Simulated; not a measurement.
# Al2Sn2Sc3, HSE06: a self-consistent calculation at fixed positions

Program: an electronic-structure code (development build), plane waves with its own PAW datasets. The cell is a known structure type with other elements put in, then strained and with its atoms displaced. It was generated, and needn't be a real material.

## Input

Lengths are in Å, energies in eV and positions fractional. Keys for the starting density, mixing and convergence are left out.

```yaml
crystal:
  lattice:
    - [0.022947, -0.080878, 4.776877]
    - [4.255041, -0.048001, 0.020157]
    - [2.008249, 9.501259, -2.537905]
  atoms:
    - { symbol: Al, position: [0.418919, 0.127386, 0.850698] }
    - { symbol: Al, position: [0.603253, 0.910983, 0.13755] }
    - { symbol: Sn, position: [0.317751, 0.646038, 0.699978] }
    - { symbol: Sn, position: [0.623839, 0.381971, 0.286958] }
    - { symbol: Sc, position: [0.044283, 0.506355, 0.017674] }
    - { symbol: Sc, position: [0.18213, 0.851759, 0.382701] }
    - { symbol: Sc, position: [0.786726, 0.178563, 0.621541] }
kpoints:
  mp_grid: { grid: [3, 3, 1], shift: [0, 0, 0] }
magnetization:
  spin_polarized: false
scf:
  occupations: { method: fermi_dirac }
hamiltonian:
  pseudopotentials: { kind: paw }
  xc: hse06
basis:
  ecutwfc: 420
```

## Result

The hybrid ran on the mesh above. Its free energy and density were then corrected to a 4×4×2 mesh, by adding the change that a PBE run showed between the two meshes.

- Free energy: -19540.9896 eV per cell, -2791.5699 eV per atom (its zero depends on the PAW datasets)
- Valence electrons: 67
- k-points at the start of the run: 5
- Spin: not polarised

Electrons near each atom are the smooth valence density's integral over a sphere (radii in Å: Al 1.40, Sn 1.40, Sc 1.40). The spheres may overlap, only waves up to 11 Å⁻¹ are summed, and the values aren't ionic charges.

| Atom | Electrons |
|---|---|
| Al 1 | 2.10 |
| Al 2 | 2.10 |
| Sn 3 | 12.43 |
| Sn 4 | 12.40 |
| Sc 5 | 9.10 |
| Sc 6 | 9.17 |
| Sc 7 | 9.17 |

Long-wave Fourier components of the smooth valence density, as its integral over the cell times exp(-iG·r), in electrons:

| h k l | d, Å | Re | Im |
|---|---|---|---|
| 0 0 1 | 9.479 | -8.69 | -1.11 |
| 0 0 2 | 4.739 | -10.1 | -3.51 |
| 1 0 -1 | 4.667 | -1.72 | -2.28 |
| 1 0 0 | 4.594 | -1.49 | -3.87 |
| 0 1 0 | 4.171 | -11.5 | 0.51 |
| 0 1 1 | 4.131 | -12.8 | 1.12 |
| 1 0 -2 | 3.873 | 11.1 | -0.21 |
| 1 0 1 | 3.749 | 11.5 | 0.15 |
| 0 1 -1 | 3.566 | -3.85 | -1.56 |
| 0 1 2 | 3.493 | 0.66 | 3.05 |
| 1 1 0 | 3.191 | 22.3 | 3.97 |
| 1 -1 -1 | 3.162 | 21.7 | 7.39 |
| 0 0 3 | 3.160 | 25.4 | -1.03 |
| 1 1 -1 | 3.060 | -16.1 | 1.19 |

This state isn't known to be the ground state.
